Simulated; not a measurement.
# NdRh2Ge2, PBE: a self-consistent calculation at fixed positions

Program: an electronic-structure code (development build), plane waves with its own PAW datasets. The cell matches entry 1526433 of the Crystallography Open Database, at 1.046 times its volume per atom.

## Input

Lengths are in Å, energies in eV and positions fractional. Keys for the starting density, mixing and convergence are left out.

```yaml
crystal:
  lattice:
    - [-2.10784067, 2.10784067, 5.25970453]
    - [2.10784067, -2.10784067, 5.25970453]
    - [2.10784067, 2.10784067, -5.25970453]
  atoms:
    - { symbol: Nd, position: [0.0, 0.0, 0.0], spin: 3.0 }
    - { symbol: Rh, position: [0.75, 0.25, 0.5], spin: 1.0 }
    - { symbol: Rh, position: [0.25, 0.75, 0.5], spin: 1.0 }
    - { symbol: Ge, position: [0.3755, 0.3755, 0.0] }
    - { symbol: Ge, position: [0.6245, 0.6245, 0.0] }
kpoints:
  mp_grid: { grid: [5, 5, 6], shift: [0.0, 0.0, 0.5] }
magnetization:
  spin_polarized: true
scf:
  occupations: { method: fermi_dirac, width: 0.0501 }
hamiltonian:
  pseudopotentials: { kind: paw }
  xc: pbe
basis:
  ecutwfc: 420
```

## Result

- Free energy: -28731.0511 eV per cell, -5746.2102 eV per atom (its zero depends on the PAW datasets)
- Energy extrapolated to zero smearing: -28731.0356 eV per cell
- Valence electrons: 76
- k-points at the start of the run: 45
- Spin: collinear
- Total spin moment of the cell: about 3.5 μB

Electrons near each atom are the smooth valence density's integral over a sphere (radii in Å: Nd 1.40, Rh 1.40, Ge 1.40). The spheres may overlap, only waves up to 11 Å⁻¹ are summed, and the values aren't ionic charges. The spin moments are the program's own, from other spheres that don't overlap.

| Atom | Electrons | Spin moment, μB |
|---|---|---|
| Nd 1 | 11.52 | 3.32 |
| Rh 2 | 16.41 | 0.00 |
| Rh 3 | 16.41 | 0.00 |
| Ge 4 | 13.30 | 0.00 |
| Ge 5 | 13.30 | 0.00 |

Long-wave Fourier components of the smooth valence density, as its integral over the cell times exp(-iG·r), in electrons:

| h k l | d, Å | Re | Im |
|---|---|---|---|
| 1 1 -1 | 5.260 | -18.3 | 0.00 |
| 0 1 0 | 3.913 | -6.97 | 0.00 |
| 0 1 -1 | 3.913 | -6.97 | 0.00 |
| 1 0 0 | 3.913 | -6.97 | 0.00 |
| 1 0 -1 | 3.913 | -6.97 | 0.00 |
| 0 0 1 | 2.981 | 4.41 | 0.00 |
| 1 -1 0 | 2.981 | 4.41 | 0.00 |
| 1 2 -2 | 2.696 | 18.4 | 0.00 |
| 1 2 -1 | 2.696 | 18.4 | 0.00 |
| 2 1 -2 | 2.696 | 18.4 | 0.00 |
| 2 1 -1 | 2.696 | 18.4 | 0.00 |
| 2 2 -2 | 2.630 | 6.36 | 0.00 |
| 0 2 -1 | 2.593 | 24.1 | 0.00 |
| 1 1 0 | 2.593 | 24.1 | 0.00 |

This state isn't known to be the ground state. An open f shell has many self-consistent states, and a run often ends in a higher one.
